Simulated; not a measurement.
# Al2BO6, PBE: a self-consistent calculation at fixed positions

Program: an electronic-structure code (development build), plane waves with its own PAW datasets. The cell is a crystal's, with a point defect. It was generated, and needn't be a real material.

## Input

Lengths are in Å, energies in eV and positions fractional. Keys for the starting density, mixing and convergence are left out.

```yaml
crystal:
  lattice:
    - [4.55067, -0.010078, -0.020729]
    - [-2.284063, 3.929996, 0.024263]
    - [-2.299521, 1.32983, 4.61959]
  atoms:
    - { symbol: Al, position: [0.012796, 0.015541, 0.021042] }
    - { symbol: Al, position: [0.479304, 0.503714, 0.484061] }
    - { symbol: B, position: [0.225992, 0.732073, 0.749955] }
    - { symbol: O, position: [0.956085, 0.750886, 0.769467] }
    - { symbol: O, position: [0.224712, 0.435314, 0.739058] }
    - { symbol: O, position: [0.570069, 0.074743, 0.751412] }
    - { symbol: O, position: [0.035529, 0.204601, 0.233198] }
    - { symbol: O, position: [0.73576, 0.551257, 0.242346] }
    - { symbol: O, position: [0.424611, 0.950425, 0.249852] }
kpoints:
  mp_grid: { grid: [5, 5, 4], shift: [0.0, 0.5, 0.0] }
magnetization:
  spin_polarized: false
scf:
  occupations: { method: fermi_dirac }
  lower_state_search: "off"
hamiltonian:
  pseudopotentials: { kind: paw }
  xc: pbe
basis:
  ecutwfc: 420
```

## Result

- Free energy: -4635.9538 eV per cell, -515.1060 eV per atom (its zero depends on the PAW datasets)
- Energy extrapolated to zero smearing: -4635.8389 eV per cell
- Valence electrons: 45
- k-points at the start of the run: 51
- Spin: not polarised

Electrons near each atom are the smooth valence density's integral over a sphere (radii in Å: Al 1.40, B 1.15, O 0.95). The spheres may overlap, only waves up to 11 Å⁻¹ are summed, and the values aren't ionic charges.

| Atom | Electrons |
|---|---|
| Al 1 | 4.30 |
| Al 2 | 2.89 |
| B 3 | 4.99 |
| O 4 | 5.92 |
| O 5 | 5.92 |
| O 6 | 5.75 |
| O 7 | 5.62 |
| O 8 | 5.46 |
| O 9 | 5.53 |

Long-wave Fourier components of the smooth valence density, as its integral over the cell times exp(-iG·r), in electrons:

| h k l | d, Å | Re | Im |
|---|---|---|---|
| 0 0 1 | 4.604 | 1.19 | 1.69 |
| 1 -1 -1 | 3.804 | 1.29 | 2.88 |
| 1 0 0 | 3.775 | 1.41 | -1.58 |
| 0 1 0 | 3.768 | 1.18 | 0.49 |
| 0 1 1 | 3.423 | -2.07 | -1.48 |
| 1 0 -1 | 3.422 | -1.94 | -0.57 |
| 1 -1 0 | 3.408 | -2.78 | -0.98 |
| 1 -1 -2 | 2.613 | 1.77 | 1.46 |
| 1 0 1 | 2.588 | 4.43 | 1.47 |
| 0 1 -1 | 2.583 | 3.40 | 1.62 |
| 0 0 2 | 2.302 | -21.8 | -0.68 |
| 2 -1 -1 | 2.275 | -10.0 | -0.33 |
| 1 -2 -1 | 2.273 | -11.1 | 0.88 |
| 0 1 2 | 2.267 | -2.47 | 0.38 |

This state isn't known to be the ground state.
